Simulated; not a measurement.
# CdCrF6, r2SCAN: a self-consistent calculation at fixed positions

Program: an electronic-structure code (development build), plane waves with its own PAW datasets. The cell matches entry 1525283 of the Crystallography Open Database, at 1.027 times its volume per atom.

## Input

Lengths are in Å, energies in eV and positions fractional. Keys for the starting density, mixing and convergence are left out.

```yaml
crystal:
  lattice:
    - [2.59326842, 1.49722402, 4.73414772]
    - [-2.59326842, 1.49722402, 4.73414772]
    - [0.0, -2.99444805, 4.73414772]
  atoms:
    - { symbol: Cd, position: [0.5, 0.5, 0.5] }
    - { symbol: Cr, position: [0.0, 0.0, 0.0] }
    - { symbol: F, position: [0.22, 0.63, 0.925] }
    - { symbol: F, position: [0.925, 0.22, 0.63] }
    - { symbol: F, position: [0.63, 0.925, 0.22] }
    - { symbol: F, position: [0.78, 0.37, 0.075] }
    - { symbol: F, position: [0.075, 0.78, 0.37] }
    - { symbol: F, position: [0.37, 0.075, 0.78] }
kpoints:
  mp_grid: { grid: [4, 4, 4], shift: [0.5, 0.5, 0.5] }
magnetization:
  spin_polarized: true
scf:
  occupations: { method: fermi_dirac, width: 0.014 }
hamiltonian:
  pseudopotentials: { kind: paw }
  xc: r2scan
basis:
  ecutwfc: 500
```

## Result

- Free energy: -16513.1713 eV per cell, -2064.1464 eV per atom (its zero depends on the PAW datasets)
- Energy extrapolated to zero smearing: -16513.1713 eV per cell
- Valence electrons: 76
- k-points at the start of the run: 32 (the crystal's symmetry wasn't imposed)
- Spin: collinear
- Total spin moment of the cell: about 2.0 μB

Electrons near each atom are the smooth valence density's integral over a sphere (radii in Å: Cd 1.40, Cr 1.40, F 0.96). The spheres may overlap, only waves up to 11 Å⁻¹ are summed, and the values aren't ionic charges. The spin moments are the program's own, from other spheres that don't overlap.

| Atom | Electrons | Spin moment, μB |
|---|---|---|
| Cd 1 | 18.50 | 0.00 |
| Cr 2 | 14.62 | 1.67 |
| F 3 | 6.72 | 0.00 |
| F 4 | 6.72 | 0.00 |
| F 5 | 6.72 | 0.00 |
| F 6 | 6.72 | 0.00 |
| F 7 | 6.72 | 0.00 |
| F 8 | 6.72 | 0.00 |

Long-wave Fourier components of the smooth valence density, as its integral over the cell times exp(-iG·r), in electrons:

| h k l | d, Å | Re | Im |
|---|---|---|---|
| 1 1 1 | 4.734 | 0.77 | 0.00 |
| 1 0 0 | 4.283 | -0.21 | 0.00 |
| 0 1 0 | 4.283 | -0.21 | 0.00 |
| 0 0 1 | 4.283 | -0.21 | 0.00 |
| 1 0 1 | 3.796 | 28.5 | 0.00 |
| 0 1 1 | 3.796 | 28.5 | 0.00 |
| 1 1 0 | 3.796 | 28.5 | 0.00 |
| 2 1 1 | 2.785 | 20.0 | 0.00 |
| 1 2 1 | 2.785 | 20.0 | 0.00 |
| 1 1 2 | 2.785 | 20.0 | 0.00 |
| 1 -1 0 | 2.593 | 6.30 | 0.00 |
| 0 1 -1 | 2.593 | 6.30 | 0.00 |
| 1 0 -1 | 2.593 | 6.30 | 0.00 |
| 2 1 2 | 2.401 | -6.60 | 0.00 |

This state isn't known to be the ground state.
